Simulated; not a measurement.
# Co2As2, PBE +U: a self-consistent calculation at fixed positions

Program: an electronic-structure code (development build), plane waves with its own PAW datasets. The cell is a known structure type with other elements put in, at an estimated volume. It was generated, and needn't be a real material.

## Input

Lengths are in Å, energies in eV and positions fractional. Keys for the starting density, mixing and convergence are left out.

```yaml
crystal:
  lattice:
    - [2.59294011, 2.59294011, 0.0]
    - [-2.59294011, 2.59294011, 0.0]
    - [0.0, 0.0, 5.18588022]
  atoms:
    - { symbol: Co, position: [0.0, 0.0, 0.0], spin: 4.0 }
    - { symbol: Co, position: [0.5, 0.5, 0.5], spin: 4.0 }
    - { symbol: As, position: [0.0, 0.0, 0.5] }
    - { symbol: As, position: [0.5, 0.5, 0.0] }
kpoints:
  mp_grid: { grid: [5, 5, 4], shift: [0.0, 0.0, 0.5] }
magnetization:
  spin_polarized: true
scf:
  occupations: { method: fermi_dirac, width: 0.035 }
hamiltonian:
  pseudopotentials: { kind: paw }
  xc: pbe
  hubbard:
    projectors: all-electron-ortho-atomic
    sites: [{ species: Co, l: d, u_eff: 5.26 }]
basis:
  ecutwfc: 420
```

## Result

- Free energy: -19958.8894 eV per cell, -4989.7223 eV per atom (its zero depends on the PAW datasets)
- Energy extrapolated to zero smearing: -19958.8870 eV per cell
- Valence electrons: 64
- k-points at the start of the run: 50 (the crystal's symmetry wasn't imposed)
- Spin: collinear
- Total spin moment of the cell: about 3.6 μB

Electrons near each atom are the smooth valence density's integral over a sphere (radii in Å: Co 1.39, As 1.40). The spheres may overlap, only waves up to 11 Å⁻¹ are summed, and the values aren't ionic charges. The spin moments are the program's own, from other spheres that don't overlap.

| Atom | Electrons | Spin moment, μB |
|---|---|---|
| Co 1 | 16.32 | 1.96 |
| Co 2 | 16.32 | 1.96 |
| As 3 | 14.05 | -0.14 |
| As 4 | 14.05 | -0.14 |

Long-wave Fourier components of the smooth valence density, as the integral over the cell of the density times exp(-iG·r), in electrons:

| h k l | d, Å | Re | Im |
|---|---|---|---|
| 0 1 1 | 2.994 | 5.08 | 0.00 |
| 0 1 -1 | 2.994 | 5.08 | 0.00 |
| 1 0 1 | 2.994 | 5.08 | 0.00 |
| 1 0 -1 | 2.994 | 5.08 | 0.00 |
| 0 0 2 | 2.593 | 41.2 | 0.00 |
| 1 1 0 | 2.593 | 41.1 | 0.00 |
| 1 -1 0 | 2.593 | 41.1 | 0.00 |
| 1 1 1 | 2.319 | -0.09 | 0.00 |
| 1 1 -1 | 2.319 | -0.09 | 0.00 |
| 1 -1 1 | 2.319 | 0.09 | 0.00 |
| 1 -1 -1 | 2.319 | 0.09 | 0.00 |
| 0 2 0 | 1.833 | 30.8 | 0.00 |
| 1 1 2 | 1.833 | 30.8 | 0.00 |
| 1 1 -2 | 1.833 | 30.8 | 0.00 |

This state isn't known to be the ground state.
